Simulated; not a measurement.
# S6PdTa2, a composed functional: a self-consistent calculation at fixed positions

Program: an electronic-structure code (development build), plane waves with its own PAW datasets. The cell is a slab in vacuum. It was generated, and needn't be a real material.

## Input

Lengths are in Å, energies in eV and positions fractional. Keys for the starting density, mixing and convergence are left out.

```yaml
crystal:
  lattice:
    - [5.964481, 0.0, 0.0]
    - [-1.891161, 8.856101, 0.0]
    - [0.0, 0.0, 12.018487]
  atoms:
    - { symbol: S, position: [0.783122, 0.769991, 0.016023] }
    - { symbol: S, position: [0.209125, 0.240782, 0.019269] }
    - { symbol: Pd, position: [0.816593, 0.067089, 0.251249] }
    - { symbol: S, position: [0.592961, 0.18597, 0.241132] }
    - { symbol: S, position: [0.216091, 0.912106, 0.068703] }
    - { symbol: Ta, position: [0.899084, 0.321534, 0.11551] }
    - { symbol: Ta, position: [0.944111, 0.716629, 0.194941] }
    - { symbol: S, position: [0.111456, 0.548367, 0.108342] }
    - { symbol: S, position: [0.667928, 0.483931, 0.202779] }
kpoints:
  mp_grid: { grid: [3, 2, 1], shift: [0.0, 0.5, 0.0] }
magnetization:
  spin_polarized: false
scf:
  occupations: { method: gaussian, width: 0.0823 }
  lower_state_search: "off"
hamiltonian:
  pseudopotentials: { kind: paw }
  xc: { exchange: { rpw86: 0.19, slater: 0.81 }, correlation: lyp }
basis:
  ecutwfc: 420
```

## Result

- Free energy: -31346.5209 eV per cell, -3482.9468 eV per atom (its zero depends on the PAW datasets)
- Energy extrapolated to zero smearing: -31346.5182 eV per cell
- Valence electrons: 80
- k-points at the start of the run: 3
- Spin: not polarised

Electrons near each atom are the smooth valence density's integral over a sphere (radii in Å: S 1.32, Pd 1.40, Ta 1.40). The spheres may overlap, only waves up to 11 Å⁻¹ are summed, and the values aren't ionic charges.

| Atom | Electrons |
|---|---|
| S 1 | 4.98 |
| S 2 | 5.07 |
| Pd 3 | 17.61 |
| S 4 | 5.95 |
| S 5 | 4.91 |
| Ta 6 | 11.28 |
| Ta 7 | 11.19 |
| S 8 | 5.64 |
| S 9 | 5.34 |

Long-wave Fourier components of the smooth valence density, as its integral over the cell times exp(-iG·r), in electrons:

| h k l | d, Å | Re | Im |
|---|---|---|---|
| 0 0 1 | 12.018 | 36.3 | -55.4 |
| 0 1 0 | 8.856 | 5.13 | -7.39 |
| 0 1 1 | 7.130 | -11.4 | -5.94 |
| 0 1 -1 | 7.130 | 1.80 | 5.14 |
| 0 0 2 | 6.009 | -18.0 | -31.1 |
| 1 0 0 | 5.833 | 25.0 | 23.1 |
| 1 -1 0 | 5.419 | -6.06 | 1.63 |
| 1 0 1 | 5.248 | 37.9 | -16.8 |
| 1 0 -1 | 5.248 | -9.72 | 17.4 |
| 0 1 2 | 4.973 | -8.50 | 13.3 |
| 0 1 -2 | 4.973 | -8.30 | -4.87 |
| 1 -1 1 | 4.940 | 1.04 | 5.44 |
| 1 -1 -1 | 4.940 | -3.65 | -11.8 |
| 1 1 0 | 4.462 | 3.47 | 9.56 |

This state isn't known to be the ground state.
